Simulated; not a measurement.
# Se8P2Ag5, a composed functional: a self-consistent calculation at fixed positions

Program: an electronic-structure code (development build), plane waves with its own PAW datasets. The cell is a crystal's, with a point defect. It was generated, and needn't be a real material.

## Input

Lengths are in Å, energies in eV and positions fractional. Keys for the starting density, mixing and convergence are left out.

```yaml
crystal:
  lattice:
    - [7.541613, 0.093458, 0.021684]
    - [0.08095, 6.618876, 0.0079]
    - [0.01799, 0.007566, 6.362817]
  atoms:
    - { symbol: Se, position: [0.501675, 0.354904, 0.123882] }
    - { symbol: Se, position: [0.004741, 0.637916, 0.640798] }
    - { symbol: Se, position: [0.263023, 0.116755, 0.619189] }
    - { symbol: Se, position: [0.248618, 0.852105, 0.145893] }
    - { symbol: Se, position: [0.753667, 0.113002, 0.631834] }
    - { symbol: Se, position: [0.748586, 0.892556, 0.1396] }
    - { symbol: P, position: [0.506331, 0.664385, 0.982876] }
    - { symbol: P, position: [0.02185, 0.336895, 0.502523] }
    - { symbol: Ag, position: [0.511296, 0.329824, 0.49051] }
    - { symbol: Ag, position: [0.997939, 0.64723, 0.981823] }
    - { symbol: Se, position: [0.50341, 0.674139, 0.647267] }
    - { symbol: Se, position: [0.984522, 0.327754, 0.149531] }
    - { symbol: Ag, position: [0.248383, 0.828355, 0.471378] }
    - { symbol: Ag, position: [0.765706, 0.157379, 0.966231] }
    - { symbol: Ag, position: [0.76718, 0.799957, 0.47204] }
kpoints:
  mp_grid: { grid: [3, 3, 3], shift: [0.5, 0.5, 0.5] }
magnetization:
  spin_polarized: false
scf:
  occupations: { method: fermi_dirac }
  lower_state_search: "off"
hamiltonian:
  pseudopotentials: { kind: paw }
  xc:
    exchange: { pbe: { weight: 1.0, kappa: 0.995, mu: 0.1851 } }
    correlation: pbe
basis:
  ecutwfc: 420
```

## Result

- Free energy: -82943.1397 eV per cell, -5529.5426 eV per atom (its zero depends on the PAW datasets)
- Energy extrapolated to zero smearing: -82943.0589 eV per cell
- Valence electrons: 233
- k-points at the start of the run: 14
- Spin: not polarised

Electrons near each atom are the smooth valence density's integral over a sphere (radii in Å: Se 1.40, P 1.39, Ag 1.40). The spheres may overlap, only waves up to 11 Å⁻¹ are summed, and the values aren't ionic charges.

| Atom | Electrons |
|---|---|
| Se 1 | 15.20 |
| Se 2 | 15.69 |
| Se 3 | 15.36 |
| Se 4 | 15.44 |
| Se 5 | 15.51 |
| Se 6 | 15.72 |
| P 7 | 4.73 |
| P 8 | 4.65 |
| Ag 9 | 18.36 |
| Ag 10 | 18.49 |
| Se 11 | 15.44 |
| Se 12 | 15.30 |
| Ag 13 | 18.98 |
| Ag 14 | 18.98 |
| Ag 15 | 18.70 |

Long-wave Fourier components of the smooth valence density, as its integral over the cell times exp(-iG·r), in electrons:

| h k l | d, Å | Re | Im |
|---|---|---|---|
| 1 0 0 | 7.540 | 2.86 | 20.0 |
| 0 1 0 | 6.617 | 10.3 | 16.9 |
| 0 0 1 | 6.363 | -18.3 | -2.32 |
| 1 1 0 | 5.035 | 14.5 | 27.2 |
| 1 -1 0 | 4.914 | -17.8 | -11.7 |
| 1 0 1 | 4.876 | 20.3 | 17.5 |
| 1 0 -1 | 4.849 | 26.8 | 17.0 |
| 0 1 1 | 4.592 | -9.82 | -15.4 |
| 0 1 -1 | 4.581 | -6.95 | -11.3 |
| 1 1 1 | 3.959 | 3.09 | 5.03 |
| 1 1 -1 | 3.938 | 7.93 | 12.6 |
| 1 -1 1 | 3.893 | -24.6 | 11.2 |
| 1 -1 -1 | 3.885 | -21.8 | 19.0 |
| 2 0 0 | 3.770 | -9.44 | 6.10 |

This state isn't known to be the ground state.
